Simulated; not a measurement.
# Sr3Cd6Sb6, a composed functional: a self-consistent calculation at fixed positions

Program: an electronic-structure code (development build), plane waves with its own PAW datasets. The cell is a slab in vacuum. It was generated, and needn't be a real material.

## Input

Lengths are in Å, energies in eV and positions fractional. Keys for the starting density, mixing and convergence are left out.

```yaml
crystal:
  lattice:
    - [4.609759, 0.0, 0.0]
    - [-0.00481, 7.667854, 0.0]
    - [0.0, 0.0, 27.81215522]
  atoms:
    - { symbol: Sr, position: [0.247206, 0.991854, 0.36102016] }
    - { symbol: Sr, position: [0.75566, 0.00941, 0.5014846] }
    - { symbol: Sr, position: [0.238613, 0.006305, 0.641997] }
    - { symbol: Cd, position: [0.740479, 0.632235, 0.39944213] }
    - { symbol: Cd, position: [0.284957, 0.640038, 0.54528133] }
    - { symbol: Cd, position: [0.747235, 0.640457, 0.69437823] }
    - { symbol: Cd, position: [0.740907, 0.36021, 0.31165844] }
    - { symbol: Cd, position: [0.239187, 0.36436, 0.454258] }
    - { symbol: Cd, position: [0.725271, 0.361334, 0.59582931] }
    - { symbol: Sb, position: [0.765557, 0.230125, 0.40264875] }
    - { symbol: Sb, position: [0.249852, 0.250374, 0.54864674] }
    - { symbol: Sb, position: [0.724644, 0.252351, 0.68981948] }
    - { symbol: Sb, position: [0.73267, 0.731327, 0.30562177] }
    - { symbol: Sb, position: [0.229345, 0.759963, 0.45286577] }
    - { symbol: Sb, position: [0.765406, 0.756872, 0.59487417] }
kpoints:
  mp_grid: { grid: [4, 3, 1], shift: [0.0, 0.5, 0.0] }
magnetization:
  spin_polarized: false
scf:
  occupations: { method: fermi_dirac }
  lower_state_search: "off"
hamiltonian:
  pseudopotentials: { kind: paw }
  xc:
    exchange: { pbe: { weight: 1.0, kappa: 1.232, mu: 0.1497 } }
    correlation: lda
efield:
  axis: 3
  dipole_correction: true
basis:
  ecutwfc: 420
```

## Result

- Free energy: -99074.4325 eV per cell, -6604.9622 eV per atom (its zero depends on the PAW datasets)
- Energy extrapolated to zero smearing: -99074.3415 eV per cell
- Valence electrons: 240
- k-points at the start of the run: 7
- Spin: not polarised

Electrons near each atom are the smooth valence density's integral over a sphere (radii in Å: Sr 1.40, Cd 1.40, Sb 1.40). The spheres may overlap, only waves up to 11 Å⁻¹ are summed, and the values aren't ionic charges.

| Atom | Electrons |
|---|---|
| Sr 1 | 8.07 |
| Sr 2 | 8.10 |
| Sr 3 | 8.06 |
| Cd 4 | 18.78 |
| Cd 5 | 18.80 |
| Cd 6 | 18.63 |
| Cd 7 | 18.70 |
| Cd 8 | 18.76 |
| Cd 9 | 18.84 |
| Sb 10 | 13.32 |
| Sb 11 | 13.35 |
| Sb 12 | 13.11 |
| Sb 13 | 13.10 |
| Sb 14 | 13.31 |
| Sb 15 | 13.29 |

Long-wave Fourier components of the smooth valence density, as its integral over the cell times exp(-iG·r), in electrons:

| h k l | d, Å | Re | Im |
|---|---|---|---|
| 0 0 1 | 27.812 | -171 | -0.26 |
| 0 0 2 | 13.906 | 35.3 | 0.77 |
| 0 0 3 | 9.271 | 40.5 | -0.30 |
| 0 1 0 | 7.668 | -45.5 | -0.51 |
| 0 1 1 | 7.392 | 30.6 | 2.66 |
| 0 1 -1 | 7.392 | 29.8 | 0.13 |
| 0 0 4 | 6.953 | -24.3 | -2.22 |
| 0 1 2 | 6.715 | -3.48 | -2.91 |
| 0 1 -2 | 6.715 | -1.94 | -0.57 |
| 0 1 3 | 5.909 | -6.14 | -1.65 |
| 0 1 -3 | 5.909 | -8.41 | -0.02 |
| 0 0 5 | 5.562 | -7.54 | 5.16 |
| 0 1 4 | 5.151 | -1.87 | 6.82 |
| 0 1 -4 | 5.151 | -0.79 | 0.00 |

This state isn't known to be the ground state.
